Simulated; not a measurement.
# O6Cr2, PBE with spin-orbit coupling: a self-consistent calculation at fixed positions

Program: an electronic-structure code (development build), plane waves with its own PAW datasets. The cell matches entry 1535017 of the Crystallography Open Database, at 1.000 times its volume per atom.

## Input

Lengths are in Å, energies in eV and positions fractional. Keys for the starting density, mixing and convergence are left out.

```yaml
crystal:
  lattice:
    - [2.3945, 4.2785, 0.0]
    - [2.3945, -4.2785, 0.0]
    - [0.0, 0.0, -5.743]
  atoms:
    - { symbol: O, position: [0.142, 0.458, 0.75] }
    - { symbol: O, position: [0.458, 0.142, 0.25] }
    - { symbol: Cr, position: [0.9, 0.1, 0.75] }
    - { symbol: Cr, position: [0.1, 0.9, 0.25] }
    - { symbol: O, position: [0.883, 0.883, 0.0] }
    - { symbol: O, position: [0.883, 0.883, 0.5] }
    - { symbol: O, position: [0.658, 0.208, 0.75] }
    - { symbol: O, position: [0.208, 0.658, 0.25] }
kpoints:
  mp_grid: { grid: [4, 4, 3], shift: [0.0, 0.0, 0.0] }
magnetization:
  noncollinear: true
  spin_orbit: true
scf:
  occupations: { method: fermi_dirac }
hamiltonian:
  pseudopotentials: { kind: paw_fr }
  xc: pbe
basis:
  ecutwfc: 420
```

## Result

- Free energy: -10155.5646 eV per cell, -1269.4456 eV per atom (its zero depends on the PAW datasets)
- Energy extrapolated to zero smearing: -10155.5643 eV per cell
- Valence electrons: 64
- k-points at the start of the run: 14
- Spin: spinor wavefunctions, with every site's spin moment under 0.01 μB

Electrons near each atom are the smooth valence density's integral over a sphere (radii in Å: O 0.95, Cr 1.40). The spheres may overlap, only waves up to 11 Å⁻¹ are summed, and the values aren't ionic charges.

| Atom | Electrons |
|---|---|
| O 1 | 5.76 |
| O 2 | 5.76 |
| Cr 3 | 17.06 |
| Cr 4 | 17.06 |
| O 5 | 5.73 |
| O 6 | 5.73 |
| O 7 | 5.74 |
| O 8 | 5.74 |

Long-wave Fourier components of the smooth valence density, as its integral over the cell times exp(-iG·r), in electrons:

| h k l | d, Å | Re | Im |
|---|---|---|---|
| 1 -1 0 | 4.279 | 3.15 | 0.00 |
| 0 1 0 | 4.179 | 21.9 | 0.95 |
| 1 0 0 | 4.179 | 21.9 | 0.95 |
| 1 -1 1 | 3.431 | -24.6 | 0.00 |
| 1 -1 -1 | 3.431 | 24.6 | 0.00 |
| 0 1 1 | 3.379 | 17.6 | -3.72 |
| 0 1 -1 | 3.379 | -17.6 | 3.72 |
| 1 0 1 | 3.379 | -17.6 | 3.72 |
| 1 0 -1 | 3.379 | 17.6 | -3.72 |
| 0 0 2 | 2.872 | -26.3 | 0.00 |
| 1 -2 0 | 2.451 | 5.92 | -13.4 |
| 2 -1 0 | 2.451 | 5.92 | 13.4 |
| 1 1 0 | 2.394 | 15.3 | 17.1 |
| 1 -1 2 | 2.384 | 12.7 | 0.00 |

This state isn't known to be the ground state.
